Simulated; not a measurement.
# Tm2Rb2S4, PBE +U: a self-consistent calculation at fixed positions

Program: an electronic-structure code (development build), plane waves with its own PAW datasets. The cell is a known structure type with other elements put in, at an estimated volume. It was generated, and needn't be a real material.

## Input

Lengths are in Å, energies in eV and positions fractional. Keys for the starting density, mixing and convergence are left out.

```yaml
crystal:
  lattice:
    - [1.99586833, 3.45695305, 0.0]
    - [5.98760699, -3.45695305, 0.0]
    - [-1.99586933, 1.15231801, 7.50982458]
  atoms:
    - { symbol: Tm, position: [0.0, 0.5, 0.5], spin: 2.0 }
    - { symbol: Tm, position: [0.5, 0.0, 0.5], spin: -2.0 }
    - { symbol: Rb, position: [0.0, 0.0, 0.0] }
    - { symbol: Rb, position: [0.5, 0.5, 0.0] }
    - { symbol: S, position: [0.0, 0.2309, 0.6927] }
    - { symbol: S, position: [0.5, 0.7309, 0.6927] }
    - { symbol: S, position: [0.0, 0.7691, 0.3073] }
    - { symbol: S, position: [0.5, 0.2691, 0.3073] }
kpoints:
  mp_grid: { grid: [5, 3, 3], shift: [0.0, 0.0, 0.5] }
magnetization:
  spin_polarized: true
scf:
  occupations: { method: fermi_dirac }
hamiltonian:
  pseudopotentials: { kind: paw }
  xc: pbe
  hubbard:
    projectors: all-electron-ortho-atomic
    sites: [{ species: Tm, l: f, u_eff: 5.23 }]
basis:
  ecutwfc: 420
```

## Result

- Free energy: -35978.3494 eV per cell, -4497.2937 eV per atom (its zero depends on the PAW datasets)
- Energy extrapolated to zero smearing: -35978.3467 eV per cell
- Valence electrons: 88
- k-points at the start of the run: 15
- Spin: collinear
- Total spin moment of the cell: about 0.0 μB

Electrons near each atom are the smooth valence density's integral over a sphere (radii in Å: Tm 1.40, Rb 1.40, S 1.32). The spheres may overlap, only waves up to 11 Å⁻¹ are summed, and the values aren't ionic charges. The spin moments are the program's own, from other spheres that don't overlap.

| Atom | Electrons | Spin moment, μB |
|---|---|---|
| Tm 1 | 20.67 | 1.94 |
| Tm 2 | 20.67 | -1.94 |
| Rb 3 | 7.49 | 0.00 |
| Rb 4 | 7.49 | 0.00 |
| S 5 | 5.42 | -0.01 |
| S 6 | 5.42 | 0.01 |
| S 7 | 5.42 | -0.01 |
| S 8 | 5.42 | 0.01 |

Long-wave Fourier components of the smooth valence density, as its integral over the cell times exp(-iG·r), in electrons:

| h k l | d, Å | Re | Im |
|---|---|---|---|
| 0 0 1 | 7.510 | -34.6 | 0.00 |
| 0 0 2 | 3.755 | 34.2 | 0.00 |
| 1 1 0 | 3.417 | -22.0 | 0.00 |
| 1 -1 0 | 3.417 | -22.0 | 0.00 |
| 0 2 -1 | 3.417 | -22.0 | 0.00 |
| 1 1 -1 | 3.305 | 29.9 | 0.00 |
| 1 -1 1 | 3.305 | 29.9 | 0.00 |
| 0 2 0 | 3.305 | 29.9 | 0.00 |
| 1 -1 -1 | 2.946 | 48.3 | 0.00 |
| 1 1 1 | 2.946 | 48.3 | 0.00 |
| 0 2 -2 | 2.946 | 48.3 | 0.00 |
| 1 1 -2 | 2.743 | -17.0 | 0.00 |
| 1 -1 2 | 2.743 | -17.0 | 0.00 |
| 0 2 1 | 2.743 | -17.0 | 0.00 |

This state isn't known to be the ground state. An open f shell has many self-consistent states, and a run often ends in a higher one.
